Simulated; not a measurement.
# Ir2B6, r2SCAN: a self-consistent calculation at fixed positions

Program: an electronic-structure code (development build), plane waves with its own PAW datasets. The cell is a known structure type with other elements put in, at an estimated volume. It was generated, and needn't be a real material.

## Input

Lengths are in Å, energies in eV and positions fractional. Keys for the starting density, mixing and convergence are left out.

```yaml
crystal:
  lattice:
    - [2.58225084, 0.0, 0.0]
    - [1.29112592, -3.68515061, 0.0]
    - [0.0, 0.0, -6.80064043]
  atoms:
    - { symbol: Ir, position: [0.2357, 0.5286, 0.636] }
    - { symbol: Ir, position: [0.7643, 0.4714, 0.136] }
    - { symbol: B, position: [0.636, 0.728, 0.419] }
    - { symbol: B, position: [0.364, 0.272, 0.919] }
    - { symbol: B, position: [0.9507, 0.0986, 0.642] }
    - { symbol: B, position: [0.0493, 0.9014, 0.142] }
    - { symbol: B, position: [0.6329, 0.7342, 0.841] }
    - { symbol: B, position: [0.3671, 0.2658, 0.341] }
kpoints:
  mp_grid: { grid: [7, 5, 3], shift: [0.0, 0.0, 0.0] }
magnetization:
  spin_polarized: false
scf:
  occupations: { method: fermi_dirac }
  lower_state_search: "off"
hamiltonian:
  pseudopotentials: { kind: paw }
  xc: r2scan
basis:
  ecutwfc: 500
```

## Result

- Free energy: -24830.0794 eV per cell, -3103.7599 eV per atom (its zero depends on the PAW datasets)
- Energy extrapolated to zero smearing: -24830.0542 eV per cell
- Valence electrons: 52
- k-points at the start of the run: 36
- Spin: not polarised

Electrons near each atom are the smooth valence density's integral over a sphere (radii in Å: Ir 1.40, B 1.15). The spheres may overlap, only waves up to 11 Å⁻¹ are summed, and the values aren't ionic charges.

| Atom | Electrons |
|---|---|
| Ir 1 | 17.50 |
| Ir 2 | 17.50 |
| B 3 | 3.21 |
| B 4 | 3.21 |
| B 5 | 3.17 |
| B 6 | 3.17 |
| B 7 | 3.26 |
| B 8 | 3.26 |

Long-wave Fourier components of the smooth valence density, as its integral over the cell times exp(-iG·r), in electrons:

| h k l | d, Å | Re | Im |
|---|---|---|---|
| 0 1 0 | 3.685 | -21.1 | 0.00 |
| 0 0 2 | 3.400 | -3.37 | -19.4 |
| 0 1 1 | 3.240 | -2.62 | -2.42 |
| 0 1 -1 | 3.240 | 2.62 | -2.42 |
| 0 1 2 | 2.499 | 1.85 | 13.9 |
| 0 1 -2 | 2.499 | 1.85 | -13.9 |
| 1 1 0 | 2.437 | 0.54 | 0.00 |
| 1 0 0 | 2.437 | 0.54 | 0.00 |
| 1 0 1 | 2.294 | 10.1 | 8.74 |
| 1 0 -1 | 2.294 | -10.1 | 8.74 |
| 1 1 1 | 2.294 | -10.1 | -8.74 |
| 1 1 -1 | 2.294 | 10.1 | -8.74 |
| 1 1 2 | 1.981 | -0.38 | -3.02 |
| 1 1 -2 | 1.981 | -0.38 | 3.02 |

This state isn't known to be the ground state.
